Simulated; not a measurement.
# Mn2S2, r2SCAN: a self-consistent calculation at fixed positions

Program: an electronic-structure code (development build), plane waves with its own PAW datasets. The cell is a known structure type with other elements put in, at an estimated volume. It was generated, and needn't be a real material.

## Input

Lengths are in Å, energies in eV and positions fractional. Keys for the starting density, mixing and convergence are left out.

```yaml
crystal:
  lattice:
    - [2.684702, 2.684702, 5.369404]
    - [-2.684702, 2.684702, 0.0]
    - [2.684702, 2.684702, 0.0]
  atoms:
    - { symbol: Mn, position: [0.0, 0.0, 0.0], spin: 4.5 }
    - { symbol: Mn, position: [0.5, 0.5, 0.0], spin: -4.5 }
    - { symbol: S, position: [0.25, 0.0, 0.25] }
    - { symbol: S, position: [0.75, 0.5, 0.25] }
kpoints:
  mp_grid: { grid: [4, 5, 6], shift: [0.0, 0.0, 0.0] }
magnetization:
  spin_polarized: true
scf:
  occupations: { method: gaussian, width: 0.0184 }
hamiltonian:
  pseudopotentials: { kind: paw }
  xc: r2scan
basis:
  ecutwfc: 500
```

## Result

- Free energy: -9623.9481 eV per cell, -2405.9870 eV per atom (its zero depends on the PAW datasets)
- Energy extrapolated to zero smearing: -9623.9481 eV per cell
- Valence electrons: 42
- k-points at the start of the run: 42
- Spin: collinear
- Total spin moment of the cell: about 0.0 μB

Electrons near each atom are the smooth valence density's integral over a sphere (radii in Å: Mn 1.40, S 1.32). The spheres may overlap, only waves up to 11 Å⁻¹ are summed, and the values aren't ionic charges. The spin moments are the program's own, from other spheres that don't overlap.

| Atom | Electrons | Spin moment, μB |
|---|---|---|
| Mn 1 | 14.37 | 3.96 |
| Mn 2 | 14.37 | -3.96 |
| S 3 | 5.64 | 0.00 |
| S 4 | 5.64 | 0.00 |

Long-wave Fourier components of the smooth valence density, as its integral over the cell times exp(-iG·r), in electrons:

| h k l | d, Å | Re | Im |
|---|---|---|---|
| 0 0 1 | 3.100 | 21.0 | -5.68 |
| 1 1 0 | 3.100 | 21.0 | -5.68 |
| 1 -1 0 | 3.100 | 21.0 | -5.68 |
| 2 0 1 | 3.100 | 21.0 | 5.68 |
| 1 1 1 | 2.685 | 15.0 | 0.00 |
| 1 -1 1 | 2.685 | 15.0 | 0.00 |
| 2 0 0 | 2.685 | 15.0 | 0.00 |
| 0 2 0 | 1.898 | 15.5 | 0.00 |
| 1 1 -1 | 1.898 | 15.6 | 0.00 |
| 1 -1 -1 | 1.898 | 15.6 | 0.00 |
| 2 0 2 | 1.898 | 15.5 | 0.00 |
| 3 1 1 | 1.898 | 15.6 | 0.00 |
| 3 -1 1 | 1.898 | 15.6 | 0.00 |
| 0 2 1 | 1.619 | 11.8 | -0.15 |

This state isn't known to be the ground state.
